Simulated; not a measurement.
# N2Y2Br2, r2SCAN: a self-consistent calculation at fixed positions

Program: an electronic-structure code (development build), plane waves with its own PAW datasets. The cell is a known structure type with other elements put in, then strained and with its atoms displaced. It was generated, and needn't be a real material.

## Input

Lengths are in Å, energies in eV and positions fractional. Keys for the starting density, mixing and convergence are left out.

```yaml
crystal:
  lattice:
    - [3.952963, 0.011015, -0.018073]
    - [0.011015, 3.959968, 0.016277]
    - [-0.036431, 0.032809, 8.004922]
  atoms:
    - { symbol: "N", position: [0.00819, 0.998848, 0.997183] }
    - { symbol: "N", position: [0.503255, 0.50639, 0.996587] }
    - { symbol: "Y", position: [0.017083, 0.505135, 0.142517] }
    - { symbol: "Y", position: [0.517783, 0.987174, 0.860737] }
    - { symbol: Br, position: [0.009232, 0.502448, 0.645208] }
    - { symbol: Br, position: [0.499024, 0.996274, 0.351907] }
kpoints:
  mp_grid: { grid: [5, 5, 3], shift: [0.0, 0.5, 0.0] }
magnetization:
  spin_polarized: false
scf:
  occupations: { method: methfessel_paxton, width: 0.0789 }
  lower_state_search: "off"
hamiltonian:
  pseudopotentials: { kind: paw }
  xc: r2scan
basis:
  ecutwfc: 500
```

## Result

- Free energy: -14082.8328 eV per cell, -2347.1388 eV per atom (its zero depends on the PAW datasets)
- Energy extrapolated to zero smearing: -14082.8315 eV per cell
- Valence electrons: 46
- k-points at the start of the run: 38
- Spin: not polarised

Electrons near each atom are the smooth valence density's integral over a sphere (radii in Å: N 1.02, Y 1.40, Br 1.40). The spheres may overlap, only waves up to 11 Å⁻¹ are summed, and the values aren't ionic charges.

| Atom | Electrons |
|---|---|
| N 1 | 4.78 |
| N 2 | 4.79 |
| Y 3 | 8.96 |
| Y 4 | 9.04 |
| Br 5 | 6.08 |
| Br 6 | 6.09 |

Long-wave Fourier components of the smooth valence density, as its integral over the cell times exp(-iG·r), in electrons:

| h k l | d, Å | Re | Im |
|---|---|---|---|
| 0 0 1 | 8.005 | 14.2 | 0.01 |
| 0 0 2 | 4.002 | 3.41 | 0.34 |
| 0 1 0 | 3.960 | 0.00 | 1.14 |
| 1 0 0 | 3.953 | -0.02 | -0.38 |
| 0 1 1 | 3.561 | -0.05 | 4.01 |
| 1 0 -1 | 3.557 | 0.73 | 3.50 |
| 0 1 -1 | 3.538 | 0.36 | -2.89 |
| 1 0 1 | 3.531 | -1.06 | -3.38 |
| 0 1 2 | 2.827 | -0.15 | 14.6 |
| 1 0 -2 | 2.825 | 1.08 | 14.5 |
| 1 1 0 | 2.805 | -8.02 | 0.59 |
| 0 1 -2 | 2.803 | 0.37 | -14.3 |
| 1 0 2 | 2.800 | -1.28 | -14.4 |
| 1 -1 0 | 2.790 | -7.87 | 1.30 |

This state isn't known to be the ground state.
